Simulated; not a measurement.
# Si2Se2Zr2, r2SCAN: a self-consistent calculation at fixed positions

Program: an electronic-structure code (development build), plane waves with its own PAW datasets. The cell is strained, with displaced atoms. It was generated, and needn't be a real material.

## Input

Lengths are in Å, energies in eV and positions fractional. Keys for the starting density, mixing and convergence are left out.

```yaml
crystal:
  lattice:
    - [3.689411, -0.03943, 0.024417]
    - [-0.03943, 3.633631, -0.017948]
    - [0.056326, -0.041402, 8.412737]
  atoms:
    - { symbol: Si, position: [0.001006, 0.001268, 0.981513] }
    - { symbol: Si, position: [0.526508, 0.47456, 0.016826] }
    - { symbol: Se, position: [0.511525, 0.039131, 0.646735] }
    - { symbol: Se, position: [0.93088, 0.565351, 0.375366] }
    - { symbol: Zr, position: [0.469993, 0.982861, 0.222796] }
    - { symbol: Zr, position: [0.001415, 0.552785, 0.752561] }
kpoints:
  mp_grid: { grid: [5, 5, 2], shift: [0.0, 0.0, 0.5] }
magnetization:
  spin_polarized: false
scf:
  occupations: { method: gaussian, width: 0.0121 }
  lower_state_search: "off"
hamiltonian:
  pseudopotentials: { kind: paw }
  xc: r2scan
basis:
  ecutwfc: 500
```

## Result

- Free energy: -20630.1477 eV per cell, -3438.3580 eV per atom (its zero depends on the PAW datasets)
- Energy extrapolated to zero smearing: -20630.1477 eV per cell
- Valence electrons: 64
- k-points at the start of the run: 25
- Spin: not polarised

Electrons near each atom are the smooth valence density's integral over a sphere (radii in Å: Si 1.40, Se 1.40, Zr 1.40). The spheres may overlap, only waves up to 11 Å⁻¹ are summed, and the values aren't ionic charges.

| Atom | Electrons |
|---|---|
| Si 1 | 3.68 |
| Si 2 | 3.71 |
| Se 3 | 15.24 |
| Se 4 | 15.14 |
| Zr 5 | 10.18 |
| Zr 6 | 10.12 |

Long-wave Fourier components of the smooth valence density, as the integral over the cell of the density times exp(-iG·r), in electrons:

| h k l | d, Å | Re | Im |
|---|---|---|---|
| 0 0 1 | 8.412 | -11.0 | 1.55 |
| 0 0 2 | 4.206 | -14.9 | -1.90 |
| 1 0 0 | 3.688 | -0.96 | 4.92 |
| 0 1 0 | 3.633 | 1.04 | 4.76 |
| 1 0 1 | 3.394 | 0.19 | -7.29 |
| 1 0 -1 | 3.362 | -3.13 | -0.66 |
| 0 1 -1 | 3.347 | -2.29 | -5.80 |
| 0 1 1 | 3.324 | 5.87 | 2.53 |
| 0 0 3 | 2.804 | 15.5 | -4.34 |
| 1 0 2 | 2.791 | -1.57 | 22.9 |
| 0 1 -2 | 2.763 | 3.85 | 19.0 |
| 1 0 -2 | 2.755 | 6.37 | -20.8 |
| 0 1 2 | 2.736 | -9.12 | -22.4 |
| 1 -1 0 | 2.616 | -24.6 | -11.3 |

This state isn't known to be the ground state.
